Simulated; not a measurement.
# B2O8Ge2Li2, r2SCAN: a self-consistent calculation at fixed positions

Program: an electronic-structure code (development build), plane waves with its own PAW datasets. The cell is strained, with displaced atoms. It was generated, and needn't be a real material. It carries a charge of -2 e.

## Input

Lengths are in Å, energies in eV and positions fractional. Keys for the starting density, mixing and convergence are left out.

```yaml
crystal:
  lattice:
    - [-2.284813, 2.270851, 3.557512]
    - [4.467013, -0.033176, -0.045295]
    - [2.218461, 6.750405, -3.560253]
  atoms:
    - { symbol: B, position: [0.116902, 0.242547, 0.621309] }
    - { symbol: B, position: [0.624717, 0.248912, 0.124006] }
    - { symbol: O, position: [0.340476, 0.303152, 0.07868] }
    - { symbol: O, position: [0.843392, 0.30266, 0.579934] }
    - { symbol: O, position: [0.207349, 0.152343, 0.479074] }
    - { symbol: O, position: [0.709538, 0.14719, 0.978686] }
    - { symbol: O, position: [0.056672, 0.970014, 0.791265] }
    - { symbol: O, position: [0.554847, 0.971758, 0.287039] }
    - { symbol: O, position: [0.385425, 0.575473, 0.649019] }
    - { symbol: O, position: [0.883151, 0.58539, 0.145625] }
    - { symbol: Ge, position: [0.000533, 0.005669, 0.998031] }
    - { symbol: Ge, position: [0.492464, 0.001365, 0.498874] }
    - { symbol: Li, position: [0.252955, 0.495935, 0.251307] }
    - { symbol: Li, position: [0.748607, 0.499583, 0.75213] }
kpoints:
  mp_grid: { grid: [4, 5, 3], shift: [0.5, 0.5, 0.5] }
magnetization:
  spin_polarized: false
scf:
  occupations: { method: cold, width: 0.0654 }
  lower_state_search: "off"
hamiltonian:
  pseudopotentials: { kind: paw }
  xc: r2scan
total_charge: -2
basis:
  ecutwfc: 500
```

## Result

- Free energy: -13867.6279 eV per cell, -990.5448 eV per atom (its zero depends on the PAW datasets)
- Energy extrapolated to zero smearing: -13867.6279 eV per cell
- Valence electrons: 90
- k-points at the start of the run: 30
- Spin: not polarised

Electrons near each atom are the smooth valence density's integral over a sphere (radii in Å: B 1.15, O 0.95, Ge 1.40, Li 1.40). The spheres may overlap, only waves up to 11 Å⁻¹ are summed, and the values aren't ionic charges.

| Atom | Electrons |
|---|---|
| B 1 | 5.18 |
| B 2 | 5.11 |
| O 3 | 5.97 |
| O 4 | 5.98 |
| O 5 | 5.99 |
| O 6 | 5.96 |
| O 7 | 5.99 |
| O 8 | 6.00 |
| O 9 | 5.97 |
| O 10 | 6.00 |
| Ge 11 | 15.21 |
| Ge 12 | 14.93 |
| Li 13 | 3.56 |
| Li 14 | 3.56 |

Long-wave Fourier components of the smooth valence density, as the integral over the cell of the density times exp(-iG·r), in electrons:

| h k l | d, Å | Re | Im |
|---|---|---|---|
| 0 0 1 | 7.608 | 0.20 | 0.15 |
| 1 0 0 | 4.176 | 0.05 | -0.55 |
| 1 -1 0 | 3.890 | 0.49 | -0.13 |
| 0 1 1 | 3.812 | 0.28 | -0.07 |
| 1 -1 -1 | 3.810 | 20.8 | -13.1 |
| 0 0 2 | 3.804 | 20.8 | -13.4 |
| 1 0 1 | 3.801 | 19.8 | 14.8 |
| 0 1 0 | 3.742 | 20.8 | -14.6 |
| 1 0 -1 | 3.535 | 17.9 | 0.23 |
| 1 -1 1 | 3.197 | 16.4 | 0.60 |
| 0 1 2 | 3.150 | 16.8 | 1.13 |
| 1 -1 -2 | 3.068 | 0.01 | -0.10 |
| 0 1 -1 | 3.035 | 0.06 | 0.19 |
| 1 0 2 | 2.941 | 0.60 | -0.27 |

This state isn't known to be the ground state.
